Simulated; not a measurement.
# CuBi2Ti, PBE: a self-consistent calculation at fixed positions

Program: an electronic-structure code (development build), plane waves with its own PAW datasets. The cell is a known structure type with other elements put in, then strained and with its atoms displaced. It was generated, and needn't be a real material.

## Input

Lengths are in Å, energies in eV and positions fractional. Keys for the starting density, mixing and convergence are left out.

```yaml
crystal:
  lattice:
    - [0.018972, 3.264397, 3.238066]
    - [3.264537, 0.005729, 3.251309]
    - [3.231581, 3.244684, 0.038685]
  atoms:
    - { symbol: Cu, position: [0.539482, 0.499088, 0.466743] }
    - { symbol: Bi, position: [0.678797, 0.790911, 0.741689] }
    - { symbol: Bi, position: [0.978119, 0.021314, 0.993858] }
    - { symbol: Ti, position: [0.243074, 0.258011, 0.179697] }
kpoints:
  mp_grid: { grid: [5, 5, 5], shift: [0.5, 0.0, 0.0] }
magnetization:
  spin_polarized: false
scf:
  occupations: { method: gaussian, width: 0.2869 }
  lower_state_search: "off"
hamiltonian:
  pseudopotentials: { kind: paw }
  xc: pbe
basis:
  ecutwfc: 420
```

## Result

- Free energy: -33912.7315 eV per cell, -8478.1829 eV per atom (its zero depends on the PAW datasets)
- Energy extrapolated to zero smearing: -33912.6510 eV per cell
- Valence electrons: 61
- k-points at the start of the run: 63
- Spin: not polarised

Electrons near each atom are the smooth valence density's integral over a sphere (radii in Å: Cu 1.40, Bi 1.40, Ti 1.40). The spheres may overlap, only waves up to 11 Å⁻¹ are summed, and the values aren't ionic charges.

| Atom | Electrons |
|---|---|
| Cu 1 | 18.69 |
| Bi 2 | 13.27 |
| Bi 3 | 13.40 |
| Ti 4 | 11.17 |

Long-wave Fourier components of the smooth valence density, as its integral over the cell times exp(-iG·r), in electrons:

| h k l | d, Å | Re | Im |
|---|---|---|---|
| 1 1 1 | 3.764 | -7.48 | -0.70 |
| 0 1 0 | 3.755 | -4.21 | -0.59 |
| 1 0 0 | 3.734 | -9.58 | 5.40 |
| 0 0 1 | 3.704 | -2.67 | -1.01 |
| 1 0 1 | 3.252 | 9.12 | -6.87 |
| 0 1 1 | 3.238 | 7.71 | 1.11 |
| 1 1 0 | 3.225 | 7.02 | -5.13 |
| 1 2 1 | 2.304 | 29.0 | 1.23 |
| 1 -1 0 | 2.300 | 27.4 | 2.44 |
| 2 1 1 | 2.299 | 26.8 | 3.64 |
| 1 1 2 | 2.289 | 26.7 | 8.63 |
| 0 1 -1 | 2.281 | 28.0 | -7.85 |
| 1 0 -1 | 2.267 | 26.8 | -5.07 |
| 2 1 2 | 1.963 | -6.17 | 1.99 |

This state isn't known to be the ground state.
